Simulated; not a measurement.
# Na6P2S8, PBE: a self-consistent calculation at fixed positions

Program: an electronic-structure code (development build), plane waves with its own PAW datasets. The cell is a slab in vacuum. It was generated, and needn't be a real material.

## Input

Lengths are in Å, energies in eV and positions fractional. Keys for the starting density, mixing and convergence are left out.

```yaml
crystal:
  lattice:
    - [7.184646, 0.0, 0.0]
    - [-0.096547, 7.230792, 0.0]
    - [0.0, 0.0, 15.499843]
  atoms:
    - { symbol: Na, position: [0.428748, 0.005048, 0.030263] }
    - { symbol: Na, position: [0.558908, 0.467843, 0.253255] }
    - { symbol: Na, position: [0.075955, 0.489571, 0.253862] }
    - { symbol: Na, position: [0.929714, 0.994485, 0.045363] }
    - { symbol: Na, position: [0.003425, 0.975211, 0.25677] }
    - { symbol: Na, position: [0.494482, 0.493701, 0.016444] }
    - { symbol: P, position: [0.487924, 0.98979, 0.25692] }
    - { symbol: P, position: [0.028124, 0.491868, 0.038924] }
    - { symbol: S, position: [0.152971, 0.271221, 0.420027] }
    - { symbol: S, position: [0.838688, 0.353388, 0.125118] }
    - { symbol: S, position: [0.170166, 0.662277, 0.112372] }
    - { symbol: S, position: [0.829224, 0.618191, 0.406019] }
    - { symbol: S, position: [0.338431, 0.797176, 0.336668] }
    - { symbol: S, position: [0.669367, 0.807297, 0.175761] }
    - { symbol: S, position: [0.349018, 0.172959, 0.17967] }
    - { symbol: S, position: [0.668229, 0.139932, 0.344354] }
kpoints:
  mp_grid: { grid: [3, 3, 1], shift: [0.0, 0.5, 0.0] }
magnetization:
  spin_polarized: false
scf:
  occupations: { method: gaussian, width: 0.1026 }
  lower_state_search: "off"
hamiltonian:
  pseudopotentials: { kind: paw }
  xc: pbe
basis:
  ecutwfc: 420
```

## Result

- Free energy: -17649.4978 eV per cell, -1103.0936 eV per atom (its zero depends on the PAW datasets)
- Energy extrapolated to zero smearing: -17649.4419 eV per cell
- Valence electrons: 112
- k-points at the start of the run: 5
- Spin: not polarised

Electrons near each atom are the smooth valence density's integral over a sphere (radii in Å: Na 1.40, P 1.39, S 1.32). The spheres may overlap, only waves up to 11 Å⁻¹ are summed, and the values aren't ionic charges.

| Atom | Electrons |
|---|---|
| Na 1 | 8.20 |
| Na 2 | 8.23 |
| Na 3 | 8.26 |
| Na 4 | 8.15 |
| Na 5 | 8.17 |
| Na 6 | 8.11 |
| P 7 | 5.06 |
| P 8 | 4.85 |
| S 9 | 4.81 |
| S 10 | 5.33 |
| S 11 | 5.53 |
| S 12 | 4.82 |
| S 13 | 5.23 |
| S 14 | 5.25 |
| S 15 | 5.44 |
| S 16 | 5.20 |

Long-wave Fourier components of the smooth valence density, as its integral over the cell times exp(-iG·r), in electrons:

| h k l | d, Å | Re | Im |
|---|---|---|---|
| 0 0 1 | 15.500 | 26.5 | -71.9 |
| 0 0 2 | 7.750 | -7.79 | -9.86 |
| 0 1 0 | 7.231 | -1.55 | -1.33 |
| 1 0 0 | 7.184 | -0.21 | -1.68 |
| 0 1 1 | 6.553 | 2.12 | 2.05 |
| 0 1 -1 | 6.553 | 2.42 | 0.63 |
| 1 0 1 | 6.518 | -5.06 | -2.99 |
| 1 0 -1 | 6.518 | -4.67 | 0.11 |
| 0 1 2 | 5.287 | 1.99 | -2.44 |
| 0 1 -2 | 5.287 | 0.41 | 0.08 |
| 1 0 2 | 5.269 | -1.60 | -2.22 |
| 1 0 -2 | 5.269 | -1.28 | 0.46 |
| 0 0 3 | 5.167 | 19.0 | -3.95 |
| 1 -1 0 | 5.131 | 0.10 | -1.49 |

This state isn't known to be the ground state.
